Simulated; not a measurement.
# Gd13Hg13, PBE: a self-consistent calculation at fixed positions

Program: an electronic-structure code (development build), plane waves with its own PAW datasets. The cell is a slab in vacuum. It was generated, and needn't be a real material.

## Input

Lengths are in Å, energies in eV and positions fractional. Keys for the starting density, mixing and convergence are left out.

```yaml
crystal:
  lattice:
    - [5.055791, 0.0, 0.0]
    - [2.502411, -4.491458, 0.0]
    - [0.0, 0.0, 39.773724]
  atoms:
    - { symbol: Gd, position: [0.749252, 0.749804, 0.038786] }
    - { symbol: Gd, position: [0.420974, 0.389592, 0.09453] }
    - { symbol: Gd, position: [0.077591, 0.075696, 0.150409] }
    - { symbol: Gd, position: [0.714213, 0.729613, 0.20299] }
    - { symbol: Gd, position: [0.393924, 0.400013, 0.252242] }
    - { symbol: Gd, position: [0.056486, 0.034819, 0.309996] }
    - { symbol: Gd, position: [0.724295, 0.7183, 0.363209] }
    - { symbol: Gd, position: [0.391691, 0.366082, 0.415996] }
    - { symbol: Gd, position: [0.054301, 0.022513, 0.469864] }
    - { symbol: Gd, position: [0.719269, 0.681605, 0.523778] }
    - { symbol: Gd, position: [0.373984, 0.352778, 0.577016] }
    - { symbol: Gd, position: [0.040287, 0.008865, 0.633589] }
    - { symbol: Gd, position: [0.700035, 0.678425, 0.684457] }
    - { symbol: Hg, position: [0.409477, 0.437344, 0.012622] }
    - { symbol: Hg, position: [0.084759, 0.067969, 0.067161] }
    - { symbol: Hg, position: [0.715568, 0.767513, 0.120923] }
    - { symbol: Hg, position: [0.405707, 0.385303, 0.172774] }
    - { symbol: Hg, position: [0.047555, 0.089834, 0.228157] }
    - { symbol: Hg, position: [0.735243, 0.717184, 0.282399] }
    - { symbol: Hg, position: [0.376165, 0.395768, 0.334774] }
    - { symbol: Hg, position: [0.0666, 0.026878, 0.387997] }
    - { symbol: Hg, position: [0.733042, 0.689353, 0.441165] }
    - { symbol: Hg, position: [0.367976, 0.369422, 0.497472] }
    - { symbol: Hg, position: [0.041657, 0.024464, 0.550477] }
    - { symbol: Hg, position: [0.705275, 0.69328, 0.603841] }
    - { symbol: Hg, position: [0.37783, 0.351624, 0.658396] }
kpoints:
  mp_grid: { grid: [4, 4, 1], shift: [0.0, 0.0, 0.0] }
magnetization:
  spin_polarized: false
scf:
  occupations: { method: gaussian, width: 0.286 }
  lower_state_search: "off"
hamiltonian:
  pseudopotentials: { kind: paw }
  xc: pbe
basis:
  ecutwfc: 420
```

## Result

- Free energy: -300815.8316 eV per cell, -11569.8397 eV per atom (its zero depends on the PAW datasets)
- Energy extrapolated to zero smearing: -300809.3069 eV per cell
- Valence electrons: 494
- k-points at the start of the run: 10
- Spin: not polarised

Electrons near each atom are the smooth valence density's integral over a sphere (radii in Å: Gd 1.40, Hg 1.40). The spheres may overlap, only waves up to 11 Å⁻¹ are summed, and the values aren't ionic charges.

| Atom | Electrons |
|---|---|
| Gd 1 | 15.85 |
| Gd 2 | 15.90 |
| Gd 3 | 15.92 |
| Gd 4 | 15.92 |
| Gd 5 | 15.91 |
| Gd 6 | 15.90 |
| Gd 7 | 15.92 |
| Gd 8 | 15.90 |
| Gd 9 | 15.89 |
| Gd 10 | 15.91 |
| Gd 11 | 15.90 |
| Gd 12 | 15.89 |
| Gd 13 | 15.83 |
| Hg 14 | 18.58 |
| Hg 15 | 18.69 |
| Hg 16 | 18.72 |
| Hg 17 | 18.76 |
| Hg 18 | 18.76 |
| Hg 19 | 18.72 |
| Hg 20 | 18.73 |
| Hg 21 | 18.75 |
| Hg 22 | 18.74 |
| Hg 23 | 18.74 |
| Hg 24 | 18.73 |
| Hg 25 | 18.72 |
| Hg 26 | 18.72 |

Long-wave Fourier components of the smooth valence density, as the integral over the cell of the density times exp(-iG·r), in electrons:

| h k l | d, Å | Re | Im |
|---|---|---|---|
| 0 0 1 | 39.774 | -105 | -149 |
| 0 0 2 | 19.887 | 33.4 | -99.3 |
| 0 0 3 | 13.258 | 21.5 | -5.37 |
| 0 0 4 | 9.943 | -26.0 | -17.9 |
| 0 0 5 | 7.955 | 4.76 | -40.3 |
| 0 0 6 | 6.629 | 19.8 | -14.1 |
| 0 0 7 | 5.682 | -10.1 | -0.43 |
| 0 0 8 | 4.972 | -5.04 | -25.5 |
| 0 1 0 | 4.492 | -15.6 | 5.45 |
| 0 1 1 | 4.463 | -6.46 | -13.8 |
| 0 1 -1 | 4.463 | 2.34 | 3.12 |
| 0 0 9 | 4.419 | 16.9 | -11.5 |
| 1 0 0 | 4.417 | -16.3 | 1.88 |
| 1 1 0 | 4.395 | -6.70 | 9.07 |

This state isn't known to be the ground state. Spin polarisation was switched off, and a magnetic state may lie much lower.
